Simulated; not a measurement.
# F6PdZn, r2SCAN with spin-orbit coupling: a self-consistent calculation at fixed positions

Program: an electronic-structure code (development build), plane waves with its own PAW datasets. The cell is strained, with displaced atoms. It was generated, and needn't be a real material.

## Input

Lengths are in Å, energies in eV and positions fractional. Keys for the starting density, mixing and convergence are left out.

```yaml
crystal:
  lattice:
    - [2.587662, 4.248732, 0.045361]
    - [-2.471384, 4.181599, -0.021249]
    - [0.022647, -2.797277, 4.477862]
  atoms:
    - { symbol: F, position: [0.245217, 0.612494, 0.772385] }
    - { symbol: F, position: [0.902591, 0.241823, 0.759412] }
    - { symbol: F, position: [0.618608, 0.917615, 0.776003] }
    - { symbol: F, position: [0.75566, 0.369291, 0.222493] }
    - { symbol: F, position: [0.084012, 0.766635, 0.222739] }
    - { symbol: F, position: [0.384205, 0.096226, 0.22456] }
    - { symbol: Pd, position: [0.012971, 0.001631, 0.004197], spin: 1, spin_axis: [0.00429, -0.52981, 0.84811] }
    - { symbol: Zn, position: [0.506619, 0.495958, 0.501243] }
kpoints:
  mp_grid: { grid: [4, 5, 4], shift: [0.5, 0.5, 0.0] }
magnetization:
  noncollinear: true
  spin_orbit: true
scf:
  occupations: { method: methfessel_paxton, width: 0.2346 }
hamiltonian:
  pseudopotentials: { kind: paw_fr }
  xc: r2scan
basis:
  ecutwfc: 500
```

## Result

- Free energy: -15157.4238 eV per cell, -1894.6780 eV per atom (its zero depends on the PAW datasets)
- Energy extrapolated to zero smearing: -15157.4238 eV per cell
- Valence electrons: 72
- k-points at the start of the run: 80
- Spin: spinor wavefunctions, with every site's spin moment under 0.01 μB

Electrons near each atom are the smooth valence density's integral over a sphere (radii in Å: F 0.96, Pd 1.40, Zn 1.40). The spheres may overlap, only waves up to 11 Å⁻¹ are summed, and the values aren't ionic charges.

| Atom | Electrons |
|---|---|
| F 1 | 6.76 |
| F 2 | 6.77 |
| F 3 | 6.74 |
| F 4 | 6.78 |
| F 5 | 6.79 |
| F 6 | 6.78 |
| Pd 7 | 18.74 |
| Zn 8 | 11.32 |

Long-wave Fourier components of the smooth valence density, as its integral over the cell times exp(-iG·r), in electrons:

| h k l | d, Å | Re | Im |
|---|---|---|---|
| 0 0 1 | 4.485 | 9.84 | -0.15 |
| 1 0 0 | 4.204 | 5.82 | -0.17 |
| 0 1 0 | 4.060 | 6.57 | -1.37 |
| 1 1 -1 | 4.015 | 5.61 | -0.05 |
| 0 1 -1 | 3.647 | 24.8 | 1.42 |
| 1 0 -1 | 3.633 | 24.0 | -0.95 |
| 1 1 0 | 3.579 | 24.9 | -0.16 |
| 1 0 1 | 2.704 | 15.8 | -1.73 |
| 1 1 -2 | 2.622 | 16.0 | -0.21 |
| 0 1 1 | 2.620 | 15.9 | -0.35 |
| 1 -1 0 | 2.528 | 3.11 | -1.19 |
| 2 1 -1 | 2.484 | 3.20 | -1.56 |
| 1 2 -1 | 2.428 | 2.62 | 0.16 |
| 0 1 -2 | 2.300 | 1.28 | 0.92 |

This state isn't known to be the ground state.
